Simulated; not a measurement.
# Co2C6BaPr, PBE: a self-consistent calculation at fixed positions

Program: an electronic-structure code (development build), plane waves with its own PAW datasets. The cell is a known structure type with other elements put in, at an estimated volume. It was generated, and needn't be a real material.

## Input

Lengths are in Å, energies in eV and positions fractional. Keys for the starting density, mixing and convergence are left out.

```yaml
crystal:
  lattice:
    - [3.88739082, 0.0, 0.0]
    - [0.0, 3.88739082, 0.0]
    - [0.0, 0.0, 7.59096347]
  atoms:
    - { symbol: Co, position: [0.5, 0.5, 0.25], spin: 3.0 }
    - { symbol: Co, position: [0.5, 0.5, 0.75], spin: 3.0 }
    - { symbol: C, position: [0.5, 0.0, 0.2217] }
    - { symbol: C, position: [0.0, 0.5, 0.2217] }
    - { symbol: C, position: [0.5, 0.0, 0.7783] }
    - { symbol: C, position: [0.0, 0.5, 0.7783] }
    - { symbol: Ba, position: [0.0, 0.0, 0.0] }
    - { symbol: Pr, position: [0.0, 0.0, 0.5], spin: 2.0 }
    - { symbol: C, position: [0.5, 0.5, 0.0] }
    - { symbol: C, position: [0.5, 0.5, 0.5] }
kpoints:
  mp_grid: { grid: [5, 5, 3], shift: [0.0, 0.0, 0.5] }
magnetization:
  spin_polarized: true
scf:
  occupations: { method: fermi_dirac, width: 0.0112 }
hamiltonian:
  pseudopotentials: { kind: paw }
  xc: pbe
basis:
  ecutwfc: 420
```

## Result

- Free energy: -24627.3607 eV per cell, -2462.7361 eV per atom (its zero depends on the PAW datasets)
- Energy extrapolated to zero smearing: -24627.3595 eV per cell
- Valence electrons: 81
- k-points at the start of the run: 12
- Spin: collinear
- Total spin moment of the cell: about 6.0 μB

Electrons near each atom are the smooth valence density's integral over a sphere (radii in Å: Co 1.39, C 1.06, Ba 1.40, Pr 1.40). The spheres may overlap, only waves up to 11 Å⁻¹ are summed, and the values aren't ionic charges. The spin moments are the program's own, from other spheres that don't overlap.

| Atom | Electrons | Spin moment, μB |
|---|---|---|
| Co 1 | 18.10 | 0.96 |
| Co 2 | 18.10 | 0.96 |
| C 3 | 3.57 | 0.24 |
| C 4 | 3.57 | 0.24 |
| C 5 | 3.57 | 0.24 |
| C 6 | 3.57 | 0.24 |
| Ba 7 | 7.75 | 0.10 |
| Pr 8 | 10.40 | 1.82 |
| C 9 | 3.59 | 0.17 |
| C 10 | 3.66 | 0.03 |

Long-wave Fourier components of the smooth valence density, as its integral over the cell times exp(-iG·r), in electrons:

| h k l | d, Å | Re | Im |
|---|---|---|---|
| 0 0 1 | 7.591 | -0.23 | 0.00 |
| 0 1 0 | 3.887 | -20.9 | 0.00 |
| 1 0 0 | 3.887 | -20.9 | 0.00 |
| 0 0 2 | 3.796 | -20.2 | 0.00 |
| 0 1 1 | 3.460 | -2.21 | 0.00 |
| 0 1 -1 | 3.460 | -2.21 | 0.00 |
| 1 0 1 | 3.460 | -2.21 | 0.00 |
| 1 0 -1 | 3.460 | -2.21 | 0.00 |
| 1 1 0 | 2.749 | 27.5 | 0.00 |
| 1 -1 0 | 2.749 | 27.5 | 0.00 |
| 0 1 2 | 2.716 | 27.2 | 0.00 |
| 0 1 -2 | 2.716 | 27.2 | 0.00 |
| 1 0 2 | 2.716 | 27.2 | 0.00 |
| 1 0 -2 | 2.716 | 27.2 | 0.00 |

This state isn't known to be the ground state. An open f shell has many self-consistent states, and a run often ends in a higher one.
